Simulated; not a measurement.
# Ba2Tl2Sb2F2, r2SCAN: a self-consistent calculation at fixed positions

Program: an electronic-structure code (development build), plane waves with its own PAW datasets. The cell is a known structure type with other elements put in, then strained and with its atoms displaced. It was generated, and needn't be a real material.

## Input

Lengths are in Å, energies in eV and positions fractional. Keys for the starting density, mixing and convergence are left out.

```yaml
crystal:
  lattice:
    - [4.922213, 0.036978, 0.093743]
    - [0.036978, 4.499367, -0.067803]
    - [0.199392, -0.144217, 10.159751]
  atoms:
    - { symbol: Ba, position: [0.210206, 0.239232, 0.360681] }
    - { symbol: Ba, position: [0.761037, 0.769576, 0.657052] }
    - { symbol: Tl, position: [0.265622, 0.750194, 0.010871] }
    - { symbol: Tl, position: [0.767397, 0.255385, 0.002319] }
    - { symbol: Sb, position: [0.288806, 0.224941, 0.80785] }
    - { symbol: Sb, position: [0.754902, 0.762177, 0.183839] }
    - { symbol: F, position: [0.239974, 0.748985, 0.491514] }
    - { symbol: F, position: [0.740658, 0.231237, 0.498927] }
kpoints:
  mp_grid: { grid: [4, 4, 2], shift: [0.5, 0.0, 0.5] }
magnetization:
  spin_polarized: false
scf:
  occupations: { method: fermi_dirac }
  lower_state_search: "off"
hamiltonian:
  pseudopotentials: { kind: paw }
  xc: r2scan
basis:
  ecutwfc: 500
```

## Result

- Free energy: -49472.0934 eV per cell, -6184.0117 eV per atom (its zero depends on the PAW datasets)
- Energy extrapolated to zero smearing: -49472.0501 eV per cell
- Valence electrons: 90
- k-points at the start of the run: 16
- Spin: not polarised

Electrons near each atom are the smooth valence density's integral over a sphere (radii in Å: Ba 1.40, Tl 1.40, Sb 1.40, F 0.96). The spheres may overlap, only waves up to 11 Å⁻¹ are summed, and the values aren't ionic charges.

| Atom | Electrons |
|---|---|
| Ba 1 | 7.32 |
| Ba 2 | 7.31 |
| Tl 3 | 11.37 |
| Tl 4 | 11.38 |
| Sb 5 | 13.15 |
| Sb 6 | 13.18 |
| F 7 | 6.71 |
| F 8 | 6.70 |

Long-wave Fourier components of the smooth valence density, as its integral over the cell times exp(-iG·r), in electrons:

| h k l | d, Å | Re | Im |
|---|---|---|---|
| 0 0 1 | 10.151 | 10.8 | -0.54 |
| 0 0 2 | 5.075 | 12.2 | -1.34 |
| 1 0 0 | 4.919 | -0.43 | 0.51 |
| 0 1 0 | 4.497 | 4.24 | 0.12 |
| 1 0 1 | 4.496 | 9.34 | -2.62 |
| 1 0 -1 | 4.360 | -13.1 | 4.72 |
| 0 1 -1 | 4.158 | -13.4 | -0.11 |
| 0 1 1 | 4.067 | 12.1 | 2.12 |
| 1 0 2 | 3.603 | 23.8 | -1.29 |
| 1 0 -2 | 3.465 | -20.1 | 0.62 |
| 0 1 -2 | 3.417 | -23.6 | -0.58 |
| 0 0 3 | 3.384 | -6.51 | -5.73 |
| 1 1 0 | 3.347 | -0.11 | 0.95 |
| 0 1 2 | 3.317 | 19.9 | 0.02 |

This state isn't known to be the ground state.
